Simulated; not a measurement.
# Ti4O12, r2SCAN: a self-consistent calculation at fixed positions

Program: an electronic-structure code (development build), plane waves with its own PAW datasets. The cell is a known structure type with other elements put in, at an estimated volume. It was generated, and needn't be a real material.

## Input

Lengths are in Å, energies in eV and positions fractional. Keys for the starting density, mixing and convergence are left out.

```yaml
crystal:
  lattice:
    - [3.92162, 0.0, 0.0]
    - [0.0, 13.945759, 0.0]
    - [0.0, 0.0, 3.661512]
  atoms:
    - { symbol: Ti, position: [0.086, 0.0986, 0.25] }
    - { symbol: Ti, position: [0.914, 0.9014, 0.75] }
    - { symbol: Ti, position: [0.586, 0.4014, 0.75] }
    - { symbol: Ti, position: [0.414, 0.5986, 0.25] }
    - { symbol: O, position: [0.086, 0.25, 0.25] }
    - { symbol: O, position: [0.914, 0.75, 0.75] }
    - { symbol: O, position: [0.586, 0.25, 0.75] }
    - { symbol: O, position: [0.414, 0.75, 0.25] }
    - { symbol: O, position: [0.586, 0.0986, 0.25] }
    - { symbol: O, position: [0.414, 0.9014, 0.75] }
    - { symbol: O, position: [0.086, 0.4014, 0.75] }
    - { symbol: O, position: [0.914, 0.5986, 0.25] }
    - { symbol: O, position: [0.086, 0.0694, 0.75] }
    - { symbol: O, position: [0.914, 0.9306, 0.25] }
    - { symbol: O, position: [0.586, 0.4306, 0.25] }
    - { symbol: O, position: [0.414, 0.5694, 0.75] }
kpoints:
  mp_grid: { grid: [5, 2, 5], shift: [0.5, 0.5, 0.0] }
magnetization:
  spin_polarized: false
scf:
  occupations: { method: fermi_dirac, width: 0.015 }
  lower_state_search: "off"
hamiltonian:
  pseudopotentials: { kind: paw }
  xc: r2scan
basis:
  ecutwfc: 500
```

## Result

- Free energy: -16832.4060 eV per cell, -1052.0254 eV per atom (its zero depends on the PAW datasets)
- Energy extrapolated to zero smearing: -16832.3969 eV per cell
- Valence electrons: 120
- k-points at the start of the run: 9
- Spin: not polarised

Electrons near each atom are the smooth valence density's integral over a sphere (radii in Å: Ti 1.40, O 0.95). The spheres may overlap, only waves up to 11 Å⁻¹ are summed, and the values aren't ionic charges.

| Atom | Electrons |
|---|---|
| Ti 1 | 11.65 |
| Ti 2 | 11.65 |
| Ti 3 | 11.65 |
| Ti 4 | 11.65 |
| O 5 | 5.23 |
| O 6 | 5.23 |
| O 7 | 5.23 |
| O 8 | 5.23 |
| O 9 | 5.56 |
| O 10 | 5.56 |
| O 11 | 5.56 |
| O 12 | 5.56 |
| O 13 | 5.71 |
| O 14 | 5.71 |
| O 15 | 5.71 |
| O 16 | 5.71 |

Long-wave Fourier components of the smooth valence density, as its integral over the cell times exp(-iG·r), in electrons:

| h k l | d, Å | Re | Im |
|---|---|---|---|
| 0 2 0 | 6.973 | 13.1 | 0.00 |
| 1 1 0 | 3.775 | 24.5 | 0.00 |
| 1 -1 0 | 3.775 | 24.5 | 0.00 |
| 0 4 0 | 3.486 | -24.7 | 0.00 |
| 1 2 0 | 3.418 | -13.3 | 0.00 |
| 1 -2 0 | 3.418 | 13.3 | 0.00 |
| 0 2 1 | 3.242 | -31.5 | 0.00 |
| 0 2 -1 | 3.242 | 31.5 | 0.00 |
| 1 3 0 | 2.998 | 1.42 | 0.00 |
| 1 -3 0 | 2.998 | 1.42 | 0.00 |
| 1 0 1 | 2.676 | -4.50 | 0.00 |
| 1 0 -1 | 2.676 | 4.50 | 0.00 |
| 1 1 1 | 2.628 | -12.2 | 0.00 |
| 1 1 -1 | 2.628 | 12.2 | 0.00 |

This state isn't known to be the ground state.
